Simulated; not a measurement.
# ZnAgF3, PBE: a self-consistent calculation at fixed positions

Program: an electronic-structure code (development build), plane waves with its own PAW datasets. The cell is strained, with displaced atoms. It was generated, and needn't be a real material.

## Input

Lengths are in Å, energies in eV and positions fractional. Keys for the starting density, mixing and convergence are left out.

```yaml
crystal:
  lattice:
    - [3.888667, 0.014582, 0.046816]
    - [0.014582, 3.895903, -0.017998]
    - [0.046816, -0.017998, 3.966752]
  atoms:
    - { symbol: Zn, position: [0.492805, 0.496464, 0.491403] }
    - { symbol: Ag, position: [0.997562, 0.01252, 0.003919] }
    - { symbol: F, position: [0.49322, 0.506983, 0.006658] }
    - { symbol: F, position: [0.021835, 0.518582, 0.50497] }
    - { symbol: F, position: [0.504659, 0.996219, 0.496599] }
kpoints:
  mp_grid: { grid: [5, 5, 5], shift: [0.0, 0.0, 0.5] }
magnetization:
  spin_polarized: false
scf:
  occupations: { method: fermi_dirac, width: 0.0193 }
  lower_state_search: "off"
hamiltonian:
  pseudopotentials: { kind: paw }
  xc: pbe
basis:
  ecutwfc: 420
```

## Result

- Free energy: -13334.5453 eV per cell, -2666.9091 eV per atom (its zero depends on the PAW datasets)
- Energy extrapolated to zero smearing: -13334.5453 eV per cell
- Valence electrons: 52
- k-points at the start of the run: 63
- Spin: not polarised

Electrons near each atom are the smooth valence density's integral over a sphere (radii in Å: Zn 1.40, Ag 1.40, F 0.96). The spheres may overlap, only waves up to 11 Å⁻¹ are summed, and the values aren't ionic charges.

| Atom | Electrons |
|---|---|
| Zn 1 | 12.22 |
| Ag 2 | 17.70 |
| F 3 | 6.73 |
| F 4 | 6.75 |
| F 5 | 6.74 |

Long-wave Fourier components of the smooth valence density, as its integral over the cell times exp(-iG·r), in electrons:

| h k l | d, Å | Re | Im |
|---|---|---|---|
| 0 0 1 | 3.966 | -0.78 | -1.07 |
| 0 1 0 | 3.896 | -0.81 | -0.24 |
| 1 0 0 | 3.888 | -0.86 | -1.12 |
| 1 0 1 | 2.810 | 14.9 | 1.54 |
| 0 1 -1 | 2.792 | 14.8 | -1.36 |
| 0 1 1 | 2.766 | 14.6 | -1.18 |
| 1 1 0 | 2.763 | 14.9 | 1.13 |
| 1 0 -1 | 2.744 | 14.7 | 0.25 |
| 1 -1 0 | 2.741 | 14.6 | 2.13 |
| 1 -1 1 | 2.280 | 16.4 | -0.04 |
| 1 1 1 | 2.278 | 16.3 | -3.15 |
| 1 1 -1 | 2.256 | 16.1 | -1.41 |
| 1 -1 -1 | 2.231 | 15.9 | 1.66 |
| 0 0 2 | 1.983 | 26.7 | -0.12 |

This state isn't known to be the ground state.
